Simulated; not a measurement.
# Ta2O7SrLi2, a composed functional: a self-consistent calculation at fixed positions

Program: an electronic-structure code (development build), plane waves with its own PAW datasets. The cell is a slab in vacuum. It was generated, and needn't be a real material.

## Input

Lengths are in Å, energies in eV and positions fractional. Keys for the starting density, mixing and convergence are left out.

```yaml
crystal:
  lattice:
    - [3.97144, 0.0, 0.0]
    - [0.073709, -3.95871, 0.0]
    - [0.0, 0.0, 21.392607]
  atoms:
    - { symbol: Ta, position: [0.697546, 0.675623, 0.242584] }
    - { symbol: Ta, position: [0.669869, 0.67154, 0.043532] }
    - { symbol: O, position: [0.698554, 0.669447, 0.331626] }
    - { symbol: O, position: [0.197821, 0.168495, 0.386184] }
    - { symbol: O, position: [0.163851, 0.668764, 0.05751] }
    - { symbol: O, position: [0.668467, 0.165236, 0.054394] }
    - { symbol: O, position: [0.18392, 0.667521, 0.230451] }
    - { symbol: O, position: [0.671412, 0.173073, 0.23126] }
    - { symbol: Sr, position: [0.180546, 0.161107, 0.143228] }
    - { symbol: O, position: [0.681111, 0.663644, 0.141916] }
    - { symbol: Li, position: [0.709866, 0.177364, 0.358693] }
    - { symbol: Li, position: [0.194947, 0.67381, 0.359603] }
kpoints:
  mp_grid: { grid: [5, 5, 1], shift: [0.0, 0.0, 0.0] }
magnetization:
  spin_polarized: false
scf:
  occupations: { method: fermi_dirac }
  lower_state_search: "off"
hamiltonian:
  pseudopotentials: { kind: paw }
  xc: { exchange: pbe, correlation: lyp }
basis:
  ecutwfc: 420
```

## Result

- Free energy: -27781.9869 eV per cell, -2315.1656 eV per atom (its zero depends on the PAW datasets)
- Energy extrapolated to zero smearing: -27781.8470 eV per cell
- Valence electrons: 84
- k-points at the start of the run: 13
- Spin: not polarised

Electrons near each atom are the smooth valence density's integral over a sphere (radii in Å: Ta 1.40, O 0.95, Sr 1.40, Li 1.40). The spheres may overlap, only waves up to 11 Å⁻¹ are summed, and the values aren't ionic charges.

| Atom | Electrons |
|---|---|
| Ta 1 | 11.81 |
| Ta 2 | 11.47 |
| O 3 | 5.70 |
| O 4 | 5.44 |
| O 5 | 5.77 |
| O 6 | 5.78 |
| O 7 | 5.80 |
| O 8 | 5.80 |
| Sr 9 | 8.05 |
| O 10 | 5.72 |
| Li 11 | 3.16 |
| Li 12 | 3.15 |

Long-wave Fourier components of the smooth valence density, as its integral over the cell times exp(-iG·r), in electrons:

| h k l | d, Å | Re | Im |
|---|---|---|---|
| 0 0 1 | 21.393 | 24.0 | -58.2 |
| 0 0 2 | 10.696 | -10.8 | -16.1 |
| 0 0 3 | 7.131 | 8.38 | -9.79 |
| 0 0 4 | 5.348 | 1.75 | -12.5 |
| 0 0 5 | 4.279 | 8.24 | -13.8 |
| 1 0 0 | 3.971 | -6.22 | 14.1 |
| 0 1 0 | 3.959 | -7.09 | 13.8 |
| 1 0 1 | 3.904 | 5.71 | 11.9 |
| 1 0 -1 | 3.904 | -14.0 | 4.26 |
| 0 1 1 | 3.893 | 5.46 | 13.0 |
| 0 1 -1 | 3.893 | -13.7 | 3.06 |
| 1 0 2 | 3.723 | 4.77 | -1.98 |
| 1 0 -2 | 3.723 | -3.51 | -6.49 |
| 0 1 2 | 3.713 | 6.71 | -1.57 |

This state isn't known to be the ground state.
